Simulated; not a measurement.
# Ir3Mg6NaSr4, a composed functional: a self-consistent calculation at fixed positions

Program: an electronic-structure code (development build), plane waves with its own PAW datasets. The cell is disordered. It was generated, and needn't be a real material.

## Input

Lengths are in Å, energies in eV and positions fractional. Keys for the starting density, mixing and convergence are left out.

```yaml
crystal:
  lattice:
    - [6.853617, 0.437969, 0.262356]
    - [-0.391258, 6.929715, 0.090638]
    - [0.854133, -0.844477, 6.370274]
  atoms:
    - { symbol: Ir, position: [0.768894, 0.290081, 0.393236] }
    - { symbol: Ir, position: [0.240688, 0.582784, 0.494912] }
    - { symbol: Ir, position: [0.100555, 0.22912, 0.143325] }
    - { symbol: Mg, position: [0.53147, 0.688896, 0.762232] }
    - { symbol: Mg, position: [0.740085, 0.871227, 0.010546] }
    - { symbol: Mg, position: [0.34006, 0.515378, 0.046477] }
    - { symbol: Mg, position: [0.46563, 0.325125, 0.68107] }
    - { symbol: Mg, position: [0.904083, 0.976548, 0.505093] }
    - { symbol: Mg, position: [0.17232, 0.220959, 0.516454] }
    - { symbol: Na, position: [0.500007, 0.186648, 0.114277] }
    - { symbol: Sr, position: [0.836368, 0.350856, 0.83026] }
    - { symbol: Sr, position: [0.945903, 0.623712, 0.22687] }
    - { symbol: Sr, position: [0.502226, 0.923446, 0.440659] }
    - { symbol: Sr, position: [0.144869, 0.906368, 0.819713] }
kpoints:
  mp_grid: { grid: [3, 3, 3], shift: [0.5, 0.0, 0.0] }
magnetization:
  spin_polarized: false
scf:
  occupations: { method: fermi_dirac }
  lower_state_search: "off"
hamiltonian:
  pseudopotentials: { kind: paw }
  xc: { exchange: rpbe, correlation: pbe }
basis:
  ecutwfc: 420
```

## Result

- Free energy: -63088.7206 eV per cell, -4506.3372 eV per atom (its zero depends on the PAW datasets)
- Energy extrapolated to zero smearing: -63088.5991 eV per cell
- Valence electrons: 160
- k-points at the start of the run: 14
- Spin: not polarised

Electrons near each atom are the smooth valence density's integral over a sphere (radii in Å: Ir 1.40, Mg 1.40, Na 1.40, Sr 1.40). The spheres may overlap, only waves up to 11 Å⁻¹ are summed, and the values aren't ionic charges.

| Atom | Electrons |
|---|---|
| Ir 1 | 16.01 |
| Ir 2 | 15.89 |
| Ir 3 | 16.01 |
| Mg 4 | 9.18 |
| Mg 5 | 9.08 |
| Mg 6 | 9.19 |
| Mg 7 | 9.34 |
| Mg 8 | 9.19 |
| Mg 9 | 9.40 |
| Na 10 | 8.59 |
| Sr 11 | 8.23 |
| Sr 12 | 8.33 |
| Sr 13 | 8.29 |
| Sr 14 | 8.33 |

Long-wave Fourier components of the smooth valence density, as its integral over the cell times exp(-iG·r), in electrons:

| h k l | d, Å | Re | Im |
|---|---|---|---|
| 0 1 0 | 6.884 | -8.20 | -22.4 |
| 1 0 0 | 6.781 | 4.11 | -7.43 |
| 0 0 1 | 6.346 | -13.9 | -8.30 |
| 1 0 1 | 5.063 | 0.31 | -11.7 |
| 0 1 -1 | 4.994 | 17.0 | 4.64 |
| 1 1 0 | 4.901 | 8.23 | 5.97 |
| 1 -1 0 | 4.763 | 4.94 | 22.4 |
| 0 1 1 | 4.395 | -13.9 | 3.23 |
| 1 0 -1 | 4.297 | -6.03 | 18.4 |
| 1 -1 1 | 4.245 | 19.8 | 6.10 |
| 1 1 1 | 3.930 | -9.54 | 12.4 |
| 1 1 -1 | 3.829 | -19.2 | -18.5 |
| 1 -1 -1 | 3.486 | 8.54 | -15.0 |
| 0 2 0 | 3.442 | -19.0 | 3.22 |

This state isn't known to be the ground state.
